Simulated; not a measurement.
# Ba2Ti6O12, PBE +U: a self-consistent calculation at fixed positions

Program: an electronic-structure code (development build), plane waves with its own PAW datasets. The cell is a known structure type with other elements put in, at an estimated volume. It was generated, and needn't be a real material.

## Input

Lengths are in Å, energies in eV and positions fractional. Keys for the starting density, mixing and convergence are left out.

```yaml
crystal:
  lattice:
    - [0.0, 6.50842764, 2.29725754]
    - [-5.63646272, -3.25421482, 2.29725754]
    - [5.63646272, -3.25421482, 2.29725754]
  atoms:
    - { symbol: Ba, position: [0.39355, 0.39355, 0.39355] }
    - { symbol: Ba, position: [0.89355, 0.89355, 0.89355] }
    - { symbol: Ti, position: [0.388, 0.8983, 0.8982], spin: 1.0 }
    - { symbol: Ti, position: [0.888, 0.3983, 0.3982], spin: 1.0 }
    - { symbol: Ti, position: [0.3982, 0.888, 0.3983], spin: 1.0 }
    - { symbol: Ti, position: [0.8982, 0.388, 0.8983], spin: 1.0 }
    - { symbol: Ti, position: [0.3983, 0.3982, 0.888], spin: 1.0 }
    - { symbol: Ti, position: [0.8983, 0.8982, 0.388], spin: 1.0 }
    - { symbol: O, position: [0.12375, 0.63885, 0.89975] }
    - { symbol: O, position: [0.62375, 0.13885, 0.39975] }
    - { symbol: O, position: [0.39975, 0.62375, 0.13885] }
    - { symbol: O, position: [0.89975, 0.12375, 0.63885] }
    - { symbol: O, position: [0.13885, 0.39975, 0.62375] }
    - { symbol: O, position: [0.63885, 0.89975, 0.12375] }
    - { symbol: O, position: [0.13885, 0.62375, 0.39975] }
    - { symbol: O, position: [0.63885, 0.12375, 0.89975] }
    - { symbol: O, position: [0.12375, 0.89975, 0.63885] }
    - { symbol: O, position: [0.62375, 0.39975, 0.13885] }
    - { symbol: O, position: [0.39975, 0.13885, 0.62375] }
    - { symbol: O, position: [0.89975, 0.63885, 0.12375] }
kpoints:
  mp_grid: { grid: [3, 3, 3], shift: [0.5, 0.5, 0.5] }
magnetization:
  spin_polarized: true
scf:
  occupations: { method: methfessel_paxton, width: 0.0907 }
hamiltonian:
  pseudopotentials: { kind: paw }
  xc: pbe
  hubbard:
    projectors: all-electron-ortho-atomic
    sites: [{ species: Ti, l: d, u_eff: 1.06 }]
total_charge: 1
basis:
  ecutwfc: 420
```

## Result

- Free energy: -33717.4868 eV per cell, -1685.8743 eV per atom (its zero depends on the PAW datasets)
- Energy extrapolated to zero smearing: -33717.4874 eV per cell
- Valence electrons: 163
- k-points at the start of the run: 6
- Spin: collinear
- Total spin moment of the cell: about 1.7 μB

Electrons near each atom are the smooth valence density's integral over a sphere (radii in Å: Ba 1.40, Ti 1.40, O 0.95). The spheres may overlap, only waves up to 11 Å⁻¹ are summed, and the values aren't ionic charges. The spin moments are the program's own, from other spheres that don't overlap.

| Atom | Electrons | Spin moment, μB |
|---|---|---|
| Ba 1 | 7.47 | 0.01 |
| Ba 2 | 7.47 | 0.01 |
| Ti 3 | 11.29 | 0.20 |
| Ti 4 | 11.29 | 0.20 |
| Ti 5 | 11.29 | 0.20 |
| Ti 6 | 11.29 | 0.20 |
| Ti 7 | 11.29 | 0.20 |
| Ti 8 | 11.29 | 0.20 |
| O 9 | 5.65 | -0.04 |
| O 10 | 5.65 | -0.04 |
| O 11 | 5.65 | -0.04 |
| O 12 | 5.65 | -0.04 |
| O 13 | 5.65 | -0.04 |
| O 14 | 5.65 | -0.04 |
| O 15 | 5.66 | -0.04 |
| O 16 | 5.66 | -0.04 |
| O 17 | 5.66 | -0.04 |
| O 18 | 5.66 | -0.04 |
| O 19 | 5.66 | -0.04 |
| O 20 | 5.66 | -0.04 |

Long-wave Fourier components of the smooth valence density, as its integral over the cell times exp(-iG·r), in electrons:

| h k l | d, Å | Re | Im |
|---|---|---|---|
| 0 1 -1 | 5.636 | -25.9 | -0.02 |
| 1 0 -1 | 5.636 | -25.9 | 0.02 |
| 1 -1 0 | 5.636 | -25.9 | -0.02 |
| 2 -1 -1 | 3.254 | 5.40 | -1.24 |
| 1 1 -2 | 3.254 | 5.40 | 1.24 |
| 1 -2 1 | 3.254 | 5.40 | 1.24 |
| 0 1 1 | 3.249 | 1.16 | 13.5 |
| 1 0 1 | 3.249 | 1.16 | 13.5 |
| 1 1 0 | 3.249 | 1.16 | 13.5 |
| 0 2 -2 | 2.818 | 30.1 | 0.00 |
| 2 0 -2 | 2.818 | 30.1 | 0.00 |
| 2 -2 0 | 2.818 | 30.1 | 0.00 |
| 0 0 2 | 2.815 | 14.2 | 27.9 |
| 0 2 0 | 2.815 | 14.2 | 27.9 |

This state isn't known to be the ground state.
